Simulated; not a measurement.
# Pr2Ti2S2O5, PBE: a self-consistent calculation at fixed positions

Program: an electronic-structure code (development build), plane waves with its own PAW datasets. The cell is disordered. It was generated, and needn't be a real material.

## Input

Lengths are in Å, energies in eV and positions fractional. Keys for the starting density, mixing and convergence are left out.

```yaml
crystal:
  lattice:
    - [5.395034, -0.271122, 0.246599]
    - [0.8025, 5.120281, 0.88369]
    - [-0.25694, -0.332846, 6.599833]
  atoms:
    - { symbol: Pr, position: [0.461726, 0.891564, 0.189217] }
    - { symbol: Pr, position: [0.661665, 0.407564, 0.879216] }
    - { symbol: Ti, position: [0.98255, 0.859889, 0.943055] }
    - { symbol: Ti, position: [0.889534, 0.864029, 0.509197] }
    - { symbol: S, position: [0.106794, 0.516061, 0.282252] }
    - { symbol: S, position: [0.346674, 0.740914, 0.605415] }
    - { symbol: O, position: [0.056829, 0.225288, 0.111069] }
    - { symbol: O, position: [0.456321, 0.381538, 0.411246] }
    - { symbol: O, position: [0.511406, 0.036713, 0.690661] }
    - { symbol: O, position: [0.779614, 0.224071, 0.261796] }
    - { symbol: O, position: [0.168669, 0.434636, 0.906289] }
kpoints:
  mp_grid: { grid: [4, 4, 3], shift: [0.0, 0.0, 0.5] }
magnetization:
  spin_polarized: false
scf:
  occupations: { method: fermi_dirac }
  lower_state_search: "off"
hamiltonian:
  pseudopotentials: { kind: paw }
  xc: pbe
basis:
  ecutwfc: 420
```

## Result

- Free energy: -23500.9895 eV per cell, -2136.4536 eV per atom (its zero depends on the PAW datasets)
- Energy extrapolated to zero smearing: -23500.4966 eV per cell
- Valence electrons: 92
- k-points at the start of the run: 26
- Spin: not polarised

Electrons near each atom are the smooth valence density's integral over a sphere (radii in Å: Pr 1.40, Ti 1.40, S 1.32, O 0.95). The spheres may overlap, only waves up to 11 Å⁻¹ are summed, and the values aren't ionic charges.

| Atom | Electrons |
|---|---|
| Pr 1 | 10.44 |
| Pr 2 | 10.39 |
| Ti 3 | 10.67 |
| Ti 4 | 10.60 |
| S 5 | 5.24 |
| S 6 | 5.28 |
| O 7 | 5.50 |
| O 8 | 5.37 |
| O 9 | 5.44 |
| O 10 | 5.44 |
| O 11 | 5.45 |

Long-wave Fourier components of the smooth valence density, as its integral over the cell times exp(-iG·r), in electrons:

| h k l | d, Å | Re | Im |
|---|---|---|---|
| 0 0 1 | 6.571 | 7.64 | -3.87 |
| 1 0 0 | 5.374 | 2.18 | 4.25 |
| 0 1 0 | 5.192 | 5.36 | 2.98 |
| 0 1 1 | 4.317 | -8.96 | -8.38 |
| 1 0 -1 | 4.167 | 10.6 | -0.58 |
| 1 0 1 | 4.153 | 6.35 | -3.09 |
| 1 1 0 | 3.960 | 5.48 | 11.3 |
| 0 1 -1 | 3.868 | 0.99 | -4.54 |
| 1 -1 0 | 3.543 | -0.92 | 0.37 |
| 1 1 1 | 3.524 | -6.19 | -8.58 |
| 0 0 2 | 3.285 | 3.82 | 6.04 |
| 1 1 -1 | 3.273 | 6.79 | -10.4 |
| 1 -1 -1 | 3.227 | -12.6 | -4.99 |
| 1 -1 1 | 3.021 | 6.89 | 4.55 |

This state isn't known to be the ground state.
